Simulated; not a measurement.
# SrLi, r2SCAN: a self-consistent calculation at fixed positions

Program: an electronic-structure code (development build), plane waves with its own PAW datasets. The cell is a slab in vacuum. It was generated, and needn't be a real material.

## Input

Lengths are in Å, energies in eV and positions fractional. Keys for the starting density, mixing and convergence are left out.

```yaml
crystal:
  lattice:
    - [3.63443, 0.0, 0.0]
    - [0.00472, -3.644509, 0.0]
    - [0.0, 0.0, 19.04512585]
  atoms:
    - { symbol: Sr, position: [0.982542, 0.955469, 0.55369158] }
    - { symbol: Li, position: [0.50462, 0.542148, 0.44630842] }
kpoints:
  mp_grid: { grid: [5, 5, 1], shift: [0.5, 0.0, 0.0] }
magnetization:
  spin_polarized: false
scf:
  occupations: { method: fermi_dirac }
  lower_state_search: "off"
hamiltonian:
  pseudopotentials: { kind: paw }
  xc: r2scan
efield:
  axis: 3
  dipole_correction: true
  amplitude: 0.176
basis:
  ecutwfc: 500
```

## Result

- Free energy: -3759.0118 eV per cell, -1879.5059 eV per atom (its zero depends on the PAW datasets)
- Energy extrapolated to zero smearing: -3758.9809 eV per cell
- Valence electrons: 13
- k-points at the start of the run: 13
- Spin: not polarised

Electrons near each atom are the smooth valence density's integral over a sphere (radii in Å: Sr 1.40, Li 1.40). The spheres may overlap, only waves up to 11 Å⁻¹ are summed, and the values aren't ionic charges.

| Atom | Electrons |
|---|---|
| Sr 1 | 8.03 |
| Li 2 | 2.46 |

Long-wave Fourier components of the smooth valence density, as its integral over the cell times exp(-iG·r), in electrons:

| h k l | d, Å | Re | Im |
|---|---|---|---|
| 0 0 1 | 19.045 | -12.0 | 2.21 |
| 0 0 2 | 9.523 | 9.26 | -3.85 |
| 0 0 3 | 6.348 | -5.73 | 4.62 |
| 0 0 4 | 4.761 | 2.20 | -4.55 |
| 0 0 5 | 3.809 | 0.79 | 3.84 |
| 0 1 0 | 3.644 | 3.34 | 1.98 |
| 1 0 0 | 3.634 | 3.45 | 0.64 |
| 0 1 1 | 3.580 | -3.42 | 0.41 |
| 0 1 -1 | 3.580 | -2.76 | -4.11 |
| 1 0 1 | 3.570 | -3.37 | 1.73 |
| 1 0 -1 | 3.570 | -3.02 | -2.93 |
| 0 1 2 | 3.404 | 3.01 | -2.66 |
| 0 1 -2 | 3.404 | 1.82 | 5.64 |
| 1 0 2 | 3.396 | 2.81 | -3.79 |

This state isn't known to be the ground state.
